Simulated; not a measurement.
# Li2GeTeO6, r2SCAN: a self-consistent calculation at fixed positions

Program: an electronic-structure code (development build), plane waves with its own PAW datasets. The cell is disordered. It was generated, and needn't be a real material.

## Input

Lengths are in Å, energies in eV and positions fractional. Keys for the starting density, mixing and convergence are left out.

```yaml
crystal:
  lattice:
    - [4.198421, -1.117777, 0.634737]
    - [0.288278, 5.307964, 0.392849]
    - [-0.13435, 0.235494, 4.725349]
  atoms:
    - { symbol: Li, position: [0.430242, 0.072388, 0.283806] }
    - { symbol: Li, position: [0.611922, 0.481722, 0.543388] }
    - { symbol: Ge, position: [0.404064, 0.70187, 0.967505] }
    - { symbol: Te, position: [0.110353, 0.126629, 0.828833] }
    - { symbol: O, position: [0.776961, 0.504157, 0.07622] }
    - { symbol: O, position: [0.830209, 0.899583, 0.406999] }
    - { symbol: O, position: [0.988902, 0.702893, 0.751905] }
    - { symbol: O, position: [0.103159, 0.687103, 0.376631] }
    - { symbol: O, position: [0.616313, 0.069284, 0.701867] }
    - { symbol: O, position: [0.12725, 0.3526, 0.379107] }
kpoints:
  mp_grid: { grid: [4, 4, 4], shift: [0.0, 0.0, 0.0] }
magnetization:
  spin_polarized: false
scf:
  occupations: { method: fermi_dirac }
  lower_state_search: "off"
hamiltonian:
  pseudopotentials: { kind: paw }
  xc: r2scan
total_charge: 2
basis:
  ecutwfc: 500
```

## Result

- Free energy: -15119.0572 eV per cell, -1511.9057 eV per atom (its zero depends on the PAW datasets)
- Energy extrapolated to zero smearing: -15118.9801 eV per cell
- Valence electrons: 70
- k-points at the start of the run: 36
- Spin: not polarised

Electrons near each atom are the smooth valence density's integral over a sphere (radii in Å: Li 1.40, Ge 1.40, Te 1.40, O 0.95). The spheres may overlap, only waves up to 11 Å⁻¹ are summed, and the values aren't ionic charges.

| Atom | Electrons |
|---|---|
| Li 1 | 2.78 |
| Li 2 | 2.84 |
| Ge 3 | 12.52 |
| Te 4 | 13.55 |
| O 5 | 5.33 |
| O 6 | 5.29 |
| O 7 | 5.38 |
| O 8 | 5.33 |
| O 9 | 5.49 |
| O 10 | 5.36 |

Long-wave Fourier components of the smooth valence density, as its integral over the cell times exp(-iG·r), in electrons:

| h k l | d, Å | Re | Im |
|---|---|---|---|
| 0 1 0 | 5.177 | 2.11 | 7.63 |
| 0 0 1 | 4.657 | 5.56 | 8.93 |
| 1 0 0 | 4.273 | 8.25 | -6.59 |
| 0 1 1 | 3.743 | -0.09 | 14.5 |
| 1 -1 0 | 3.691 | 2.21 | 4.45 |
| 1 0 1 | 3.377 | -5.14 | -4.33 |
| 0 1 -1 | 3.237 | -6.21 | -4.51 |
| 1 1 0 | 3.005 | 0.08 | -4.51 |
| 1 0 -1 | 2.961 | -9.42 | -6.18 |
| 1 -1 1 | 2.906 | -0.05 | 7.42 |
| 1 -1 -1 | 2.879 | 0.35 | -0.47 |
| 1 1 1 | 2.756 | 12.9 | -15.0 |
| 0 2 0 | 2.588 | -4.17 | -14.5 |
| 1 -2 0 | 2.449 | 5.21 | 11.9 |

This state isn't known to be the ground state.
